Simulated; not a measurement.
# F4P2N2, LDA: a self-consistent calculation at fixed positions

Program: an electronic-structure code (development build), plane waves with its own PAW datasets. The cell matches entry 4344111 of the Crystallography Open Database, at 1.049 times its volume per atom.

## Input

Lengths are in Å, energies in eV and positions fractional. Keys for the starting density, mixing and convergence are left out.

```yaml
crystal:
  lattice:
    - [4.415194, 2.733458, 0.0]
    - [4.415194, -2.733458, 0.0]
    - [0.0, 0.0, -4.938514]
  atoms:
    - { symbol: F, position: [0.424, 0.826, 0.932] }
    - { symbol: F, position: [0.576, 0.174, 0.432] }
    - { symbol: F, position: [0.174, 0.576, 0.932] }
    - { symbol: F, position: [0.826, 0.424, 0.432] }
    - { symbol: P, position: [0.129, 0.871, 0.0] }
    - { symbol: P, position: [0.871, 0.129, 0.5] }
    - { symbol: "N", position: [0.915, 0.085, 0.797] }
    - { symbol: "N", position: [0.085, 0.915, 0.297] }
kpoints:
  mp_grid: { grid: [4, 4, 4], shift: [0.0, 0.0, 0.5] }
magnetization:
  spin_polarized: false
scf:
  occupations: { method: fermi_dirac }
  lower_state_search: "off"
hamiltonian:
  pseudopotentials: { kind: paw }
  xc: lda
basis:
  ecutwfc: 420
```

## Result

- Free energy: -5377.2209 eV per cell, -672.1526 eV per atom (its zero depends on the PAW datasets)
- Energy extrapolated to zero smearing: -5377.2209 eV per cell
- Valence electrons: 48
- k-points at the start of the run: 14
- Spin: not polarised

Electrons near each atom are the smooth valence density's integral over a sphere (radii in Å: F 0.96, P 1.39, N 1.02). The spheres may overlap, only waves up to 11 Å⁻¹ are summed, and the values aren't ionic charges.

| Atom | Electrons |
|---|---|
| F 1 | 6.88 |
| F 2 | 6.88 |
| F 3 | 6.88 |
| F 4 | 6.88 |
| P 5 | 10.66 |
| P 6 | 10.66 |
| N 7 | 5.58 |
| N 8 | 5.58 |

Long-wave Fourier components of the smooth valence density, as its integral over the cell times exp(-iG·r), in electrons:

| h k l | d, Å | Re | Im |
|---|---|---|---|
| 0 1 0 | 4.648 | 6.19 | 0.00 |
| 1 0 0 | 4.648 | 6.19 | 0.00 |
| 1 1 0 | 4.415 | 14.2 | 0.00 |
| 0 1 1 | 3.385 | -2.60 | 15.6 |
| 0 1 -1 | 3.385 | 2.60 | 15.6 |
| 1 0 1 | 3.385 | 2.60 | -15.6 |
| 1 0 -1 | 3.385 | -2.60 | -15.6 |
| 1 -1 0 | 2.733 | -13.7 | 0.00 |
| 1 2 0 | 2.592 | 11.2 | 0.00 |
| 2 1 0 | 2.592 | 11.2 | 0.00 |
| 0 0 2 | 2.469 | 9.38 | 17.7 |
| 1 -1 1 | 2.392 | -9.21 | 9.55 |
| 1 -1 -1 | 2.392 | 9.21 | 9.55 |
| 0 2 0 | 2.324 | 2.73 | 0.00 |

This state isn't known to be the ground state.
